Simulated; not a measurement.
# Ni3Cu, a composed functional: a self-consistent calculation at fixed positions

Program: an electronic-structure code (development build), plane waves with its own PAW datasets. The cell is a known structure type with other elements put in, then strained and with its atoms displaced. It was generated, and needn't be a real material.

## Input

Lengths are in Å, energies in eV and positions fractional. Keys for the starting density, mixing and convergence are left out.

```yaml
crystal:
  lattice:
    - [3.508449, -0.027083, -0.011511]
    - [-0.027083, 3.481188, 0.01072]
    - [-0.011511, 0.01072, 3.46811]
  atoms:
    - { symbol: Ni, position: [0.029898, 0.494853, 0.452041] }
    - { symbol: Ni, position: [0.517417, 0.012633, 0.547553] }
    - { symbol: Ni, position: [0.433859, 0.512643, 0.976421] }
    - { symbol: Cu, position: [0.97169, 0.08284, 0.987547] }
kpoints:
  mp_grid: { grid: [5, 5, 5], shift: [0.5, 0.0, 0.0] }
magnetization:
  spin_polarized: false
scf:
  occupations: { method: fermi_dirac }
  lower_state_search: "off"
hamiltonian:
  pseudopotentials: { kind: paw }
  xc: { exchange: r2scan, correlation: pbesol }
basis:
  ecutwfc: 500
```

## Result

- Free energy: -24183.7496 eV per cell, -6045.9374 eV per atom (its zero depends on the PAW datasets)
- Energy extrapolated to zero smearing: -24183.6432 eV per cell
- Valence electrons: 73
- k-points at the start of the run: 63
- Spin: not polarised

Electrons near each atom are the smooth valence density's integral over a sphere (radii in Å: Ni 1.38, Cu 1.40). The spheres may overlap, only waves up to 11 Å⁻¹ are summed, and the values aren't ionic charges.

| Atom | Electrons |
|---|---|
| Ni 1 | 18.15 |
| Ni 2 | 18.03 |
| Ni 3 | 18.18 |
| Cu 4 | 19.30 |

Long-wave Fourier components of the smooth valence density, as its integral over the cell times exp(-iG·r), in electrons:

| h k l | d, Å | Re | Im |
|---|---|---|---|
| 1 0 0 | 3.508 | 1.78 | -4.29 |
| 0 1 0 | 3.481 | -1.09 | -8.21 |
| 0 0 1 | 3.468 | 2.04 | 3.33 |
| 1 -1 0 | 2.490 | -3.35 | 17.5 |
| 1 0 -1 | 2.474 | 2.51 | 6.16 |
| 0 1 1 | 2.464 | -0.12 | 2.05 |
| 1 0 1 | 2.458 | 1.46 | -9.44 |
| 1 1 0 | 2.452 | -0.17 | 3.80 |
| 0 1 -1 | 2.449 | -1.19 | -10.5 |
| 1 -1 -1 | 2.031 | 38.8 | 7.83 |
| 1 -1 1 | 2.014 | 37.1 | 11.8 |
| 1 1 -1 | 2.002 | 40.6 | -6.16 |
| 1 1 1 | 2.002 | 39.9 | -1.48 |
| 2 0 0 | 1.754 | 33.5 | 4.96 |

This state isn't known to be the ground state.
